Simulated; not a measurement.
# Au2Sb4La2, PBEsol: a self-consistent calculation at fixed positions

Program: an electronic-structure code (development build), plane waves with its own PAW datasets. The cell is strained, with displaced atoms. It was generated, and needn't be a real material.

## Input

Lengths are in Å, energies in eV and positions fractional. Keys for the starting density, mixing and convergence are left out.

```yaml
crystal:
  lattice:
    - [4.368248, 0.099563, -0.027452]
    - [0.099563, 4.673817, 0.066019]
    - [-0.064558, 0.155255, 10.502841]
  atoms:
    - { symbol: Au, position: [0.7382, 0.276123, 0.031847] }
    - { symbol: Au, position: [0.206769, 0.746654, 0.981735] }
    - { symbol: Sb, position: [0.222714, 0.218013, 0.163457] }
    - { symbol: Sb, position: [0.731974, 0.734573, 0.845488] }
    - { symbol: La, position: [0.267705, 0.241487, 0.786725] }
    - { symbol: La, position: [0.847734, 0.797197, 0.238466] }
    - { symbol: Sb, position: [0.719422, 0.194251, 0.514375] }
    - { symbol: Sb, position: [0.274725, 0.730702, 0.510541] }
kpoints:
  mp_grid: { grid: [4, 4, 2], shift: [0.0, 0.0, 0.5] }
magnetization:
  spin_polarized: false
scf:
  occupations: { method: gaussian, width: 0.0104 }
  lower_state_search: "off"
hamiltonian:
  pseudopotentials: { kind: paw }
  xc: pbesol
basis:
  ecutwfc: 420
```

## Result

- Free energy: -63973.3079 eV per cell, -7996.6635 eV per atom (its zero depends on the PAW datasets)
- Energy extrapolated to zero smearing: -63973.3079 eV per cell
- Valence electrons: 120
- k-points at the start of the run: 16
- Spin: not polarised

Electrons near each atom are the smooth valence density's integral over a sphere (radii in Å: Au 1.40, Sb 1.40, La 1.40). The spheres may overlap, only waves up to 11 Å⁻¹ are summed, and the values aren't ionic charges.

| Atom | Electrons |
|---|---|
| Au 1 | 18.04 |
| Au 2 | 18.04 |
| Sb 3 | 13.42 |
| Sb 4 | 13.33 |
| La 5 | 8.22 |
| La 6 | 8.30 |
| Sb 7 | 13.02 |
| Sb 8 | 13.02 |

Long-wave Fourier components of the smooth valence density, as its integral over the cell times exp(-iG·r), in electrons:

| h k l | d, Å | Re | Im |
|---|---|---|---|
| 0 0 1 | 10.499 | 25.9 | 0.03 |
| 0 0 2 | 5.250 | 30.2 | -3.57 |
| 0 1 0 | 4.669 | 3.43 | 0.71 |
| 1 0 0 | 4.365 | 2.67 | -0.60 |
| 0 1 1 | 4.313 | -15.3 | -4.36 |
| 0 1 -1 | 4.220 | 6.53 | 3.07 |
| 1 0 -1 | 4.050 | 10.3 | 6.37 |
| 1 0 1 | 4.011 | 3.48 | -6.44 |
| 0 1 2 | 3.541 | -25.9 | -0.30 |
| 0 0 3 | 3.500 | -20.1 | 4.31 |
| 0 1 -2 | 3.439 | 20.8 | 4.54 |
| 1 0 -2 | 3.378 | 2.98 | 2.45 |
| 1 0 2 | 3.334 | -9.81 | -0.54 |
| 1 1 0 | 3.261 | 16.8 | 5.52 |

This state isn't known to be the ground state.
